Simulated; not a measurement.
# N6La3V2, a composed functional: a self-consistent calculation at fixed positions

Program: an electronic-structure code (development build), plane waves with its own PAW datasets. The cell is disordered. It was generated, and needn't be a real material.

## Input

Lengths are in Å, energies in eV and positions fractional. Keys for the starting density, mixing and convergence are left out.

```yaml
crystal:
  lattice:
    - [5.208144, 0.943315, 0.473493]
    - [-0.056091, 6.395873, -0.803851]
    - [0.107968, 0.575966, 4.738422]
  atoms:
    - { symbol: "N", position: [0.87511, 0.486704, 0.072976] }
    - { symbol: "N", position: [0.78619, 0.449651, 0.414439] }
    - { symbol: "N", position: [0.08118, 0.609007, 0.867821] }
    - { symbol: "N", position: [0.940846, 0.879207, 0.735469] }
    - { symbol: La, position: [0.169113, 0.634972, 0.355241] }
    - { symbol: V, position: [0.738298, 0.981924, 0.362945] }
    - { symbol: V, position: [0.501294, 0.269675, 0.061544] }
    - { symbol: "N", position: [0.514486, 0.337483, 0.525067] }
    - { symbol: "N", position: [0.337701, 0.97032, 0.346713] }
    - { symbol: La, position: [0.568302, 0.694643, 0.798681] }
    - { symbol: La, position: [0.095048, 0.218436, 0.717149] }
kpoints:
  mp_grid: { grid: [4, 3, 4], shift: [0.5, 0.5, 0.5] }
magnetization:
  spin_polarized: false
scf:
  occupations: { method: fermi_dirac }
  lower_state_search: "off"
hamiltonian:
  pseudopotentials: { kind: paw }
  xc: { exchange: b88, correlation: lyp }
basis:
  ecutwfc: 420
```

## Result

- Free energy: -26952.2218 eV per cell, -2450.2020 eV per atom (its zero depends on the PAW datasets)
- Energy extrapolated to zero smearing: -26952.0225 eV per cell
- Valence electrons: 89
- k-points at the start of the run: 24
- Spin: not polarised

Electrons near each atom are the smooth valence density's integral over a sphere (radii in Å: N 1.02, La 1.40, V 1.40). The spheres may overlap, only waves up to 11 Å⁻¹ are summed, and the values aren't ionic charges.

| Atom | Electrons |
|---|---|
| N 1 | 4.90 |
| N 2 | 4.80 |
| N 3 | 4.81 |
| N 4 | 4.73 |
| La 5 | 8.59 |
| V 6 | 12.05 |
| V 7 | 12.02 |
| N 8 | 4.72 |
| N 9 | 4.69 |
| La 10 | 8.44 |
| La 11 | 8.43 |

Long-wave Fourier components of the smooth valence density, as its integral over the cell times exp(-iG·r), in electrons:

| h k l | d, Å | Re | Im |
|---|---|---|---|
| 0 1 0 | 6.365 | -3.75 | -2.92 |
| 1 0 0 | 5.201 | -3.35 | 6.65 |
| 0 0 1 | 4.731 | -4.86 | -3.44 |
| 1 1 0 | 4.382 | -2.60 | 13.7 |
| 0 1 -1 | 3.844 | -5.51 | -0.55 |
| 1 0 1 | 3.760 | 0.51 | 5.07 |
| 0 1 1 | 3.752 | -12.0 | -8.37 |
| 1 -1 0 | 3.747 | -2.20 | -5.20 |
| 1 1 1 | 3.380 | 7.25 | 1.11 |
| 1 0 -1 | 3.287 | -7.65 | -9.71 |
| 0 2 0 | 3.183 | 0.98 | 2.22 |
| 1 -1 1 | 3.111 | -4.36 | 5.06 |
| 1 1 -1 | 3.072 | -11.8 | 0.61 |
| 1 2 0 | 2.929 | 1.11 | 5.49 |

This state isn't known to be the ground state.
